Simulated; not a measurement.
# K2Zn2As2, PBEsol: a self-consistent calculation at fixed positions

Program: an electronic-structure code (development build), plane waves with its own PAW datasets. The cell is strained, with displaced atoms. It was generated, and needn't be a real material.

## Input

Lengths are in Å, energies in eV and positions fractional. Keys for the starting density, mixing and convergence are left out.

```yaml
crystal:
  lattice:
    - [4.272522, 0.01887, -0.084341]
    - [-2.119919, 3.688646, 0.061791]
    - [-0.204052, 0.054815, 10.091797]
  atoms:
    - { symbol: K, position: [0.947797, 0.994109, 0.996545] }
    - { symbol: K, position: [0.010509, 0.014291, 0.506107] }
    - { symbol: Zn, position: [0.320329, 0.658123, 0.742494] }
    - { symbol: Zn, position: [0.639415, 0.370191, 0.248974] }
    - { symbol: As, position: [0.341226, 0.680509, 0.258054] }
    - { symbol: As, position: [0.672592, 0.270805, 0.756622] }
kpoints:
  mp_grid: { grid: [5, 5, 2], shift: [0.5, 0.5, 0.0] }
magnetization:
  spin_polarized: false
scf:
  occupations: { method: fermi_dirac, width: 0.0167 }
  lower_state_search: "off"
hamiltonian:
  pseudopotentials: { kind: paw }
  xc: pbesol
basis:
  ecutwfc: 420
```

## Result

- Free energy: -19222.0707 eV per cell, -3203.6784 eV per atom (its zero depends on the PAW datasets)
- Energy extrapolated to zero smearing: -19222.0707 eV per cell
- Valence electrons: 72
- k-points at the start of the run: 26
- Spin: not polarised

Electrons near each atom are the smooth valence density's integral over a sphere (radii in Å: K 1.40, Zn 1.40, As 1.40). The spheres may overlap, only waves up to 11 Å⁻¹ are summed, and the values aren't ionic charges.

| Atom | Electrons |
|---|---|
| K 1 | 7.85 |
| K 2 | 7.84 |
| Zn 3 | 11.34 |
| Zn 4 | 11.34 |
| As 5 | 14.15 |
| As 6 | 14.14 |

Long-wave Fourier components of the smooth valence density, as the integral over the cell of the density times exp(-iG·r), in electrons:

| h k l | d, Å | Re | Im |
|---|---|---|---|
| 0 0 1 | 10.085 | -0.60 | 0.48 |
| 0 0 2 | 5.043 | -32.4 | 1.03 |
| 1 0 0 | 3.712 | -9.96 | 0.79 |
| 0 1 0 | 3.698 | -5.90 | -0.30 |
| 1 -1 0 | 3.683 | -9.76 | 3.63 |
| 1 0 -1 | 3.518 | 3.99 | 0.45 |
| 1 -1 -1 | 3.505 | 0.82 | 6.80 |
| 0 1 1 | 3.484 | 7.28 | 4.21 |
| 0 1 -1 | 3.459 | -6.44 | -5.48 |
| 1 0 1 | 3.451 | -4.00 | 6.56 |
| 1 -1 1 | 3.416 | -1.07 | -6.05 |
| 0 0 3 | 3.362 | 1.39 | 1.03 |
| 1 -1 -2 | 3.033 | 28.8 | 1.08 |
| 1 0 -2 | 3.032 | 29.7 | 2.67 |

This state isn't known to be the ground state.
